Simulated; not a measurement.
# Cs4Hg4Cl12, r2SCAN: a self-consistent calculation at fixed positions

Program: an electronic-structure code (development build), plane waves with its own PAW datasets. The cell is strained, with displaced atoms. It was generated, and needn't be a real material.

## Input

Lengths are in Å, energies in eV and positions fractional. Keys for the starting density, mixing and convergence are left out.

```yaml
crystal:
  lattice:
    - [5.211802, 0.001789, -5.369105]
    - [-0.00031, 10.715195, -0.003888]
    - [5.34653, -0.002099, 5.503833]
  atoms:
    - { symbol: Cs, position: [0.000316, 0.996353, 0.009953] }
    - { symbol: Cs, position: [0.000638, 0.503729, 0.025906] }
    - { symbol: Cs, position: [0.487289, 0.974376, 0.48811] }
    - { symbol: Cs, position: [0.511019, 0.497464, 0.500652] }
    - { symbol: Hg, position: [0.006649, 0.240991, 0.511474] }
    - { symbol: Hg, position: [0.992634, 0.74451, 0.485999] }
    - { symbol: Hg, position: [0.470056, 0.259662, 0.986473] }
    - { symbol: Hg, position: [0.495543, 0.745765, 0.017238] }
    - { symbol: Cl, position: [0.245143, 0.233161, 0.761703] }
    - { symbol: Cl, position: [0.277246, 0.75534, 0.736695] }
    - { symbol: Cl, position: [0.754323, 0.260359, 0.257488] }
    - { symbol: Cl, position: [0.785109, 0.766509, 0.286228] }
    - { symbol: Cl, position: [0.998452, 0.99428, 0.511477] }
    - { symbol: Cl, position: [0.988761, 0.490418, 0.535587] }
    - { symbol: Cl, position: [0.508401, 0.027544, 0.013929] }
    - { symbol: Cl, position: [0.51167, 0.516065, 0.026633] }
    - { symbol: Cl, position: [0.229081, 0.281652, 0.258482] }
    - { symbol: Cl, position: [0.219445, 0.755548, 0.260787] }
    - { symbol: Cl, position: [0.76976, 0.251023, 0.705003] }
    - { symbol: Cl, position: [0.720857, 0.742869, 0.751246] }
kpoints:
  mp_grid: { grid: [3, 2, 3], shift: [0.0, 0.5, 0.0] }
magnetization:
  spin_polarized: false
scf:
  occupations: { method: fermi_dirac }
  lower_state_search: "off"
hamiltonian:
  pseudopotentials: { kind: paw }
  xc: r2scan
basis:
  ecutwfc: 500
```

## Result

- Free energy: -91083.4349 eV per cell, -4554.1717 eV per atom (its zero depends on the PAW datasets)
- Energy extrapolated to zero smearing: -91083.4288 eV per cell
- Valence electrons: 200
- k-points at the start of the run: 9
- Spin: not polarised

Electrons near each atom are the smooth valence density's integral over a sphere (radii in Å: Cs 1.40, Hg 1.40, Cl 1.28). The spheres may overlap, only waves up to 11 Å⁻¹ are summed, and the values aren't ionic charges.

| Atom | Electrons |
|---|---|
| Cs 1 | 6.67 |
| Cs 2 | 6.68 |
| Cs 3 | 6.68 |
| Cs 4 | 6.68 |
| Hg 5 | 18.53 |
| Hg 6 | 18.66 |
| Hg 7 | 18.43 |
| Hg 8 | 18.38 |
| Cl 9 | 6.27 |
| Cl 10 | 6.19 |
| Cl 11 | 6.18 |
| Cl 12 | 6.41 |
| Cl 13 | 6.23 |
| Cl 14 | 6.21 |
| Cl 15 | 6.20 |
| Cl 16 | 6.23 |
| Cl 17 | 6.20 |
| Cl 18 | 6.25 |
| Cl 19 | 6.26 |
| Cl 20 | 6.19 |

Long-wave Fourier components of the smooth valence density, as its integral over the cell times exp(-iG·r), in electrons:

| h k l | d, Å | Re | Im |
|---|---|---|---|
| 0 1 0 | 10.715 | -1.64 | 1.03 |
| 0 0 1 | 7.670 | -4.50 | -2.68 |
| 1 0 0 | 7.479 | 2.75 | -2.61 |
| 0 1 -1 | 6.238 | -7.72 | -2.44 |
| 0 1 1 | 6.235 | 3.99 | -0.21 |
| 1 1 0 | 6.134 | -1.81 | -3.48 |
| 1 -1 0 | 6.132 | 5.88 | 0.96 |
| 1 0 -1 | 5.435 | -66.2 | -3.72 |
| 0 2 0 | 5.358 | -65.5 | 1.47 |
| 1 0 1 | 5.278 | -65.1 | -7.70 |
| 1 1 -1 | 4.849 | -7.67 | 3.35 |
| 1 -1 -1 | 4.846 | 5.10 | -0.90 |
| 1 -1 1 | 4.735 | 2.09 | 0.63 |
| 1 1 1 | 4.735 | 3.68 | 1.42 |

This state isn't known to be the ground state.
